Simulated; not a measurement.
# O8Ag6As2, a composed functional: a self-consistent calculation at fixed positions

Program: an electronic-structure code (development build), plane waves with its own PAW datasets. The cell is a slab in vacuum. It was generated, and needn't be a real material.

## Input

Lengths are in Å, energies in eV and positions fractional. Keys for the starting density, mixing and convergence are left out.

```yaml
crystal:
  lattice:
    - [6.005057, 0.0, 0.0]
    - [-0.080323, -6.043501, 0.0]
    - [0.0, 0.0, 16.386327]
  atoms:
    - { symbol: O, position: [0.348622, 0.347029, 0.105536] }
    - { symbol: O, position: [0.16241, 0.851774, 0.024762] }
    - { symbol: O, position: [0.638329, 0.682216, 0.097891] }
    - { symbol: O, position: [0.848084, 0.156124, 0.028733] }
    - { symbol: O, position: [0.641489, 0.347999, 0.21765] }
    - { symbol: O, position: [0.831993, 0.864275, 0.289713] }
    - { symbol: O, position: [0.357855, 0.653427, 0.209001] }
    - { symbol: O, position: [0.141645, 0.185425, 0.282665] }
    - { symbol: Ag, position: [0.242001, 0.534079, 0.343279] }
    - { symbol: Ag, position: [0.017613, 0.765197, 0.154831] }
    - { symbol: Ag, position: [0.785918, 0.498019, 0.33461] }
    - { symbol: Ag, position: [0.004365, 0.25491, 0.1484] }
    - { symbol: Ag, position: [0.49367, 0.999881, 0.065205] }
    - { symbol: Ag, position: [0.475842, 0.008652, 0.242955] }
    - { symbol: As, position: [0.999174, 0.022141, 0.338613] }
    - { symbol: As, position: [0.509042, 0.512465, 0.159388] }
kpoints:
  mp_grid: { grid: [3, 3, 1], shift: [0.0, 0.0, 0.0] }
magnetization:
  spin_polarized: false
scf:
  occupations: { method: fermi_dirac, width: 0.0698 }
  lower_state_search: "off"
hamiltonian:
  pseudopotentials: { kind: paw }
  xc: { exchange: pbe, correlation: pbe }
basis:
  ecutwfc: 420
```

## Result

- Free energy: -59773.3426 eV per cell, -3735.8339 eV per atom (its zero depends on the PAW datasets)
- Energy extrapolated to zero smearing: -59773.2264 eV per cell
- Valence electrons: 192
- k-points at the start of the run: 5
- Spin: not polarised

Electrons near each atom are the smooth valence density's integral over a sphere (radii in Å: O 0.95, Ag 1.40, As 1.40). The spheres may overlap, only waves up to 11 Å⁻¹ are summed, and the values aren't ionic charges.

| Atom | Electrons |
|---|---|
| O 1 | 5.79 |
| O 2 | 5.25 |
| O 3 | 5.79 |
| O 4 | 5.25 |
| O 5 | 5.86 |
| O 6 | 5.82 |
| O 7 | 6.06 |
| O 8 | 5.84 |
| Ag 9 | 17.85 |
| Ag 10 | 17.84 |
| Ag 11 | 17.89 |
| Ag 12 | 17.90 |
| Ag 13 | 17.81 |
| Ag 14 | 17.90 |
| As 15 | 16.05 |
| As 16 | 18.61 |

Long-wave Fourier components of the smooth valence density, as the integral over the cell of the density times exp(-iG·r), in electrons:

| h k l | d, Å | Re | Im |
|---|---|---|---|
| 0 0 1 | 16.386 | 41.5 | -145 |
| 0 0 2 | 8.193 | -51.2 | -31.2 |
| 0 1 0 | 6.043 | 1.69 | 1.08 |
| 1 0 0 | 6.005 | 3.56 | -5.16 |
| 0 1 1 | 5.670 | 19.9 | 6.17 |
| 0 1 -1 | 5.670 | 18.8 | -6.79 |
| 1 0 1 | 5.638 | -18.9 | -5.84 |
| 1 0 -1 | 5.638 | -11.6 | 2.72 |
| 0 0 3 | 5.462 | 10.4 | -13.5 |
| 0 1 2 | 4.864 | 12.3 | -11.4 |
| 0 1 -2 | 4.864 | 13.4 | 12.3 |
| 1 0 2 | 4.843 | -5.75 | 19.9 |
| 1 0 -2 | 4.843 | -1.17 | -18.6 |
| 1 -1 0 | 4.288 | -0.80 | 2.01 |

This state isn't known to be the ground state.
